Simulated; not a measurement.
# B16N15, r2SCAN: a self-consistent calculation at fixed positions

Program: an electronic-structure code (development build), plane waves with its own PAW datasets. The cell is a slab in vacuum. It was generated, and needn't be a real material.

## Input

Lengths are in Å, energies in eV and positions fractional. Keys for the starting density, mixing and convergence are left out.

```yaml
crystal:
  lattice:
    - [9.90061915, 0.0, 0.0]
    - [-4.95030958, 8.5741877, 0.0]
    - [0.0, 0.0, 12.0]
  atoms:
    - { symbol: B, position: [0.009384794, 0.004692397, 0.5], spin: 0.3333 }
    - { symbol: B, position: [0.0, 0.25, 0.5] }
    - { symbol: B, position: [0.0, 0.5, 0.5] }
    - { symbol: B, position: [0.0, 0.75, 0.5] }
    - { symbol: B, position: [0.25, 0.0, 0.5] }
    - { symbol: B, position: [0.25, 0.25, 0.5] }
    - { symbol: B, position: [0.25, 0.5, 0.5] }
    - { symbol: B, position: [0.25, 0.75, 0.5] }
    - { symbol: B, position: [0.5, 0.0, 0.5] }
    - { symbol: B, position: [0.5, 0.25, 0.5] }
    - { symbol: B, position: [0.5, 0.5, 0.5] }
    - { symbol: B, position: [0.5, 0.75, 0.5] }
    - { symbol: B, position: [0.745307603, 0.004692397, 0.5], spin: 0.3333 }
    - { symbol: B, position: [0.75, 0.25, 0.5] }
    - { symbol: B, position: [0.75, 0.5, 0.5] }
    - { symbol: B, position: [0.745307603, 0.740615206, 0.5], spin: 0.3333 }
    - { symbol: "N", position: [0.083333333, 0.166666667, 0.5] }
    - { symbol: "N", position: [0.083333333, 0.416666667, 0.5] }
    - { symbol: "N", position: [0.083333333, 0.666666667, 0.5] }
    - { symbol: "N", position: [0.083333333, 0.916666667, 0.5] }
    - { symbol: "N", position: [0.333333333, 0.166666667, 0.5] }
    - { symbol: "N", position: [0.333333333, 0.416666667, 0.5] }
    - { symbol: "N", position: [0.333333333, 0.666666667, 0.5] }
    - { symbol: "N", position: [0.333333333, 0.916666667, 0.5] }
    - { symbol: "N", position: [0.583333333, 0.166666667, 0.5] }
    - { symbol: "N", position: [0.583333333, 0.416666667, 0.5] }
    - { symbol: "N", position: [0.583333333, 0.666666667, 0.5] }
    - { symbol: "N", position: [0.583333333, 0.916666667, 0.5] }
    - { symbol: "N", position: [0.833333333, 0.166666667, 0.5] }
    - { symbol: "N", position: [0.833333333, 0.416666667, 0.5] }
    - { symbol: "N", position: [0.833333333, 0.666666667, 0.5] }
kpoints:
  mp_grid: { grid: [2, 2, 1], shift: [0.0, 0.0, 0.0] }
magnetization:
  spin_polarized: true
scf:
  occupations: { method: fermi_dirac, width: 0.068 }
hamiltonian:
  pseudopotentials: { kind: paw }
  xc: r2scan
basis:
  ecutwfc: 500
```

## Result

- Free energy: -8311.5609 eV per cell, -268.1149 eV per atom (its zero depends on the PAW datasets)
- Energy extrapolated to zero smearing: -8311.5598 eV per cell
- Valence electrons: 123
- k-points at the start of the run: 2
- Spin: collinear
- Total spin moment of the cell: about 1.0 μB

Electrons near each atom are the smooth valence density's integral over a sphere (radii in Å: B 1.15, N 1.02). The spheres may overlap, only waves up to 11 Å⁻¹ are summed, and the values aren't ionic charges. The spin moments are the program's own, from other spheres that don't overlap.

| Atom | Electrons | Spin moment, μB |
|---|---|---|
| B 1 | 3.98 | 0.04 |
| B 2 | 4.64 | 0.02 |
| B 3 | 4.65 | 0.01 |
| B 4 | 4.64 | 0.02 |
| B 5 | 4.64 | 0.00 |
| B 6 | 4.64 | 0.00 |
| B 7 | 4.65 | 0.01 |
| B 8 | 4.65 | 0.01 |
| B 9 | 4.64 | 0.00 |
| B 10 | 4.64 | 0.00 |
| B 11 | 4.64 | 0.00 |
| B 12 | 4.64 | 0.02 |
| B 13 | 3.98 | 0.04 |
| B 14 | 4.64 | 0.00 |
| B 15 | 4.64 | 0.00 |
| B 16 | 3.98 | 0.04 |
| N 17 | 5.63 | -0.01 |
| N 18 | 5.61 | 0.00 |
| N 19 | 5.61 | 0.00 |
| N 20 | 5.63 | -0.01 |
| N 21 | 5.61 | 0.00 |
| N 22 | 5.61 | 0.00 |
| N 23 | 5.61 | 0.00 |
| N 24 | 5.61 | 0.00 |
| N 25 | 5.61 | 0.00 |
| N 26 | 5.61 | 0.00 |
| N 27 | 5.63 | -0.01 |
| N 28 | 5.63 | -0.01 |
| N 29 | 5.63 | -0.01 |
| N 30 | 5.61 | 0.00 |
| N 31 | 5.63 | -0.01 |

Long-wave Fourier components of the smooth valence density, as its integral over the cell times exp(-iG·r), in electrons:

| h k l | d, Å | Re | Im |
|---|---|---|---|
| 0 0 1 | 12.000 | -119 | 0.00 |
| 0 1 0 | 8.574 | -4.21 | -2.47 |
| 1 0 0 | 8.574 | -2.47 | -4.21 |
| 1 -1 0 | 8.574 | -4.21 | -2.47 |
| 0 1 1 | 6.976 | 4.16 | 2.44 |
| 0 1 -1 | 6.976 | 4.16 | 2.44 |
| 1 0 1 | 6.976 | 2.44 | 4.16 |
| 1 0 -1 | 6.976 | 2.44 | 4.16 |
| 1 -1 1 | 6.976 | 4.16 | 2.44 |
| 1 -1 -1 | 6.976 | 4.16 | 2.44 |
| 0 0 2 | 6.000 | 107 | 0.00 |
| 1 -2 0 | 4.950 | -4.57 | 0.00 |
| 1 1 0 | 4.950 | 0.00 | -4.57 |
| 2 -1 0 | 4.950 | 0.00 | -4.57 |

This state isn't known to be the ground state.
